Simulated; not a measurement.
# ZrF3, r2SCAN: a self-consistent calculation at fixed positions

Program: an electronic-structure code (development build), plane waves with its own PAW datasets. The system is an isolated atom, molecule or cluster in a periodic box.

## Input

Lengths are in Å, energies in eV and positions fractional. Keys for the starting density, mixing and convergence are left out.

```yaml
crystal:
  lattice:
    - [12.988214, 0.0, 0.0]
    - [0.0, 14.078138, 0.0]
    - [0.0, 0.0, 13.962953]
  atoms:
    - { symbol: Zr, position: [0.500868706, 0.468520142, 0.502587582] }
    - { symbol: F, position: [0.415730296, 0.386887614, 0.386708591] }
    - { symbol: F, position: [0.584269704, 0.3835446, 0.613291409] }
    - { symbol: F, position: [0.509476903, 0.6164554, 0.506644828] }
kpoints:
  mp_grid: { grid: [1, 1, 1], shift: [0.0, 0.0, 0.0] }
magnetization:
  spin_polarized: false
scf:
  occupations: { method: fermi_dirac }
  lower_state_search: "off"
hamiltonian:
  pseudopotentials: { kind: paw }
  xc: r2scan
total_charge: 1
basis:
  ecutwfc: 500
```

## Result

- Free energy: -6617.6123 eV per cell, -1654.4031 eV per atom (its zero depends on the PAW datasets)
- Energy extrapolated to zero smearing: -6617.6123 eV per cell
- Valence electrons: 32
- k-points at the start of the run: 1
- Spin: not polarised

Electrons near each atom are the smooth valence density's integral over a sphere (radii in Å: Zr 1.40, F 0.96). The spheres may overlap, only waves up to 11 Å⁻¹ are summed, and the values aren't ionic charges.

| Atom | Electrons |
|---|---|
| Zr 1 | 9.37 |
| F 2 | 6.56 |
| F 3 | 6.56 |
| F 4 | 6.60 |

Long-wave Fourier components of the smooth valence density, as its integral over the cell times exp(-iG·r), in electrons:

| h k l | d, Å | Re | Im |
|---|---|---|---|
| 0 1 0 | 14.078 | -25.8 | -6.66 |
| 0 0 1 | 13.963 | -27.9 | 0.45 |
| 1 0 0 | 12.988 | -29.4 | 0.48 |
| 0 1 1 | 9.914 | 22.6 | 3.97 |
| 0 1 -1 | 9.914 | 22.8 | 4.58 |
| 1 1 0 | 9.546 | 23.6 | 4.94 |
| 1 -1 0 | 9.546 | 24.0 | -5.58 |
| 1 0 1 | 9.510 | 21.1 | -0.92 |
| 1 0 -1 | 9.510 | 30.6 | -0.03 |
| 1 1 1 | 7.880 | -17.3 | 0.42 |
| 1 1 -1 | 7.880 | -24.5 | -6.25 |
| 1 -1 1 | 7.880 | -17.9 | 0.83 |
| 1 -1 -1 | 7.880 | -24.8 | 6.28 |
| 0 2 0 | 7.039 | 10.8 | 10.3 |

This state isn't known to be the ground state.
